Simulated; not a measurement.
# F12Cd2Ti2, a composed functional: a self-consistent calculation at fixed positions

Program: an electronic-structure code (development build), plane waves with its own PAW datasets. The cell is a slab in vacuum. It was generated, and needn't be a real material.

## Input

Lengths are in Å, energies in eV and positions fractional. Keys for the starting density, mixing and convergence are left out.

```yaml
crystal:
  lattice:
    - [5.832221, 0.0, 0.0]
    - [2.697282, -4.71322, 0.0]
    - [0.0, 0.0, 25.32333936]
  atoms:
    - { symbol: F, position: [0.201891, 0.914327, 0.33565873] }
    - { symbol: F, position: [0.935274, 0.537315, 0.51210349] }
    - { symbol: F, position: [0.048376, 0.896722, 0.44816479] }
    - { symbol: F, position: [0.753629, 0.555246, 0.63468194] }
    - { symbol: F, position: [0.085689, 0.419739, 0.40113691] }
    - { symbol: F, position: [0.835297, 0.068505, 0.57915667] }
    - { symbol: F, position: [0.74029, 0.914081, 0.37872854] }
    - { symbol: F, position: [0.478197, 0.559652, 0.54230935] }
    - { symbol: F, position: [0.641043, 0.533648, 0.43767989] }
    - { symbol: F, position: [0.360736, 0.168292, 0.60818229] }
    - { symbol: F, position: [0.546415, 0.04849, 0.47849578] }
    - { symbol: F, position: [0.344396, 0.617704, 0.66434127] }
    - { symbol: Cd, position: [0.830194, 0.735346, 0.44225553] }
    - { symbol: Cd, position: [0.582515, 0.330303, 0.6170042] }
    - { symbol: Ti, position: [0.465486, 0.440694, 0.35682713] }
    - { symbol: Ti, position: [0.147143, 0.075823, 0.52692024] }
kpoints:
  mp_grid: { grid: [4, 4, 1], shift: [0.5, 0.0, 0.0] }
magnetization:
  spin_polarized: false
scf:
  occupations: { method: fermi_dirac }
  lower_state_search: "off"
hamiltonian:
  pseudopotentials: { kind: paw }
  xc: { exchange: slater, correlation: lda }
efield:
  axis: 3
  dipole_correction: true
basis:
  ecutwfc: 420
```

## Result

- Free energy: -30647.3487 eV per cell, -1915.4593 eV per atom (its zero depends on the PAW datasets)
- Energy extrapolated to zero smearing: -30647.0798 eV per cell
- Valence electrons: 148
- k-points at the start of the run: 8
- Spin: not polarised

Electrons near each atom are the smooth valence density's integral over a sphere (radii in Å: F 0.96, Cd 1.40, Ti 1.40). The spheres may overlap, only waves up to 11 Å⁻¹ are summed, and the values aren't ionic charges.

| Atom | Electrons |
|---|---|
| F 1 | 6.53 |
| F 2 | 6.63 |
| F 3 | 6.68 |
| F 4 | 6.56 |
| F 5 | 6.65 |
| F 6 | 6.77 |
| F 7 | 6.73 |
| F 8 | 6.58 |
| F 9 | 6.65 |
| F 10 | 6.63 |
| F 11 | 6.66 |
| F 12 | 6.59 |
| Cd 13 | 20.31 |
| Cd 14 | 19.88 |
| Ti 15 | 10.06 |
| Ti 16 | 10.02 |

Long-wave Fourier components of the smooth valence density, as the integral over the cell of the density times exp(-iG·r), in electrons:

| h k l | d, Å | Re | Im |
|---|---|---|---|
| 0 0 1 | 25.323 | -120 | -0.34 |
| 0 0 2 | 12.662 | 55.0 | 1.42 |
| 0 0 3 | 8.441 | 6.87 | -4.36 |
| 0 0 4 | 6.331 | -34.0 | 9.78 |
| 0 0 5 | 5.065 | 25.0 | -16.2 |
| 1 0 0 | 5.062 | -11.8 | 18.7 |
| 1 0 1 | 4.964 | 2.93 | -33.1 |
| 1 0 -1 | 4.964 | 6.35 | -4.80 |
| 1 1 0 | 4.856 | 9.18 | 10.3 |
| 1 1 1 | 4.769 | 1.04 | 4.80 |
| 1 1 -1 | 4.769 | -3.68 | -19.6 |
| 0 1 0 | 4.713 | -13.5 | 3.76 |
| 1 0 2 | 4.700 | 10.1 | 38.1 |
| 1 0 -2 | 4.700 | 12.4 | -4.70 |

This state isn't known to be the ground state.
